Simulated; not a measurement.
# SiH4, a composed functional: a self-consistent calculation at fixed positions

Program: an electronic-structure code (development build), plane waves with its own PAW datasets. The system is an isolated atom, molecule or cluster in a periodic box.

## Input

Lengths are in Å, energies in eV and positions fractional. Keys for the starting density, mixing and convergence are left out.

```yaml
crystal:
  lattice:
    - [12.418243, 0.0, 0.0]
    - [0.0, 12.480522, 0.0]
    - [0.0, 0.0, 12.198297]
  atoms:
    - { symbol: Si, position: [0.489318865, 0.510675388, 0.494728164] }
    - { symbol: H, position: [0.583444795, 0.54966721, 0.535309431] }
    - { symbol: H, position: [0.416555205, 0.483411072, 0.575933954] }
    - { symbol: H, position: [0.441190283, 0.58552344, 0.424066046] }
    - { symbol: H, position: [0.517613368, 0.41447656, 0.43495628] }
kpoints:
  mp_grid: { grid: [1, 1, 1], shift: [0, 0, 0] }
magnetization:
  spin_polarized: false
scf:
  occupations: { method: fermi_dirac, width: 0.0586 }
hamiltonian:
  pseudopotentials: { kind: paw }
  xc:
    exchange: hjs_pbesol
    correlation: pbesol
    exx: { coeff: 0.175, omega: 0.221 }
basis:
  ecutwfc: 420
```

## Result

- Free energy: -687.1066 eV per cell, -137.4213 eV per atom (its zero depends on the PAW datasets)
- Valence electrons: 8
- k-points at the start of the run: 1
- Spin: not polarised

Electrons near each atom are the smooth valence density's integral over a sphere (radii in Å: Si 1.40, H 0.66). The spheres may overlap, only waves up to 11 Å⁻¹ are summed, and the values aren't ionic charges.

| Atom | Electrons |
|---|---|
| Si 1 | 4.40 |
| H 2 | 0.80 |
| H 3 | 0.78 |
| H 4 | 0.77 |
| H 5 | 0.74 |

Long-wave Fourier components of the smooth valence density, as its integral over the cell times exp(-iG·r), in electrons:

| h k l | d, Å | Re | Im |
|---|---|---|---|
| 0 1 0 | 12.480 | -7.28 | 0.44 |
| 1 0 0 | 12.418 | -7.28 | -0.49 |
| 0 0 1 | 12.198 | -7.28 | -0.31 |
| 1 1 0 | 8.803 | 6.67 | 0.10 |
| 1 -1 0 | 8.803 | 6.57 | 0.81 |
| 0 1 1 | 8.724 | 6.65 | -0.22 |
| 0 1 -1 | 8.724 | 6.62 | -0.59 |
| 1 0 1 | 8.702 | 6.61 | 0.75 |
| 1 0 -1 | 8.702 | 6.63 | 0.04 |
| 1 1 1 | 7.138 | -6.08 | -0.43 |
| 1 1 -1 | 7.138 | -6.05 | 0.37 |
| 1 -1 1 | 7.138 | -6.00 | -0.76 |
| 1 -1 -1 | 7.138 | -5.99 | -0.63 |
| 0 2 0 | 6.240 | 5.46 | -0.74 |

This state isn't known to be the ground state.
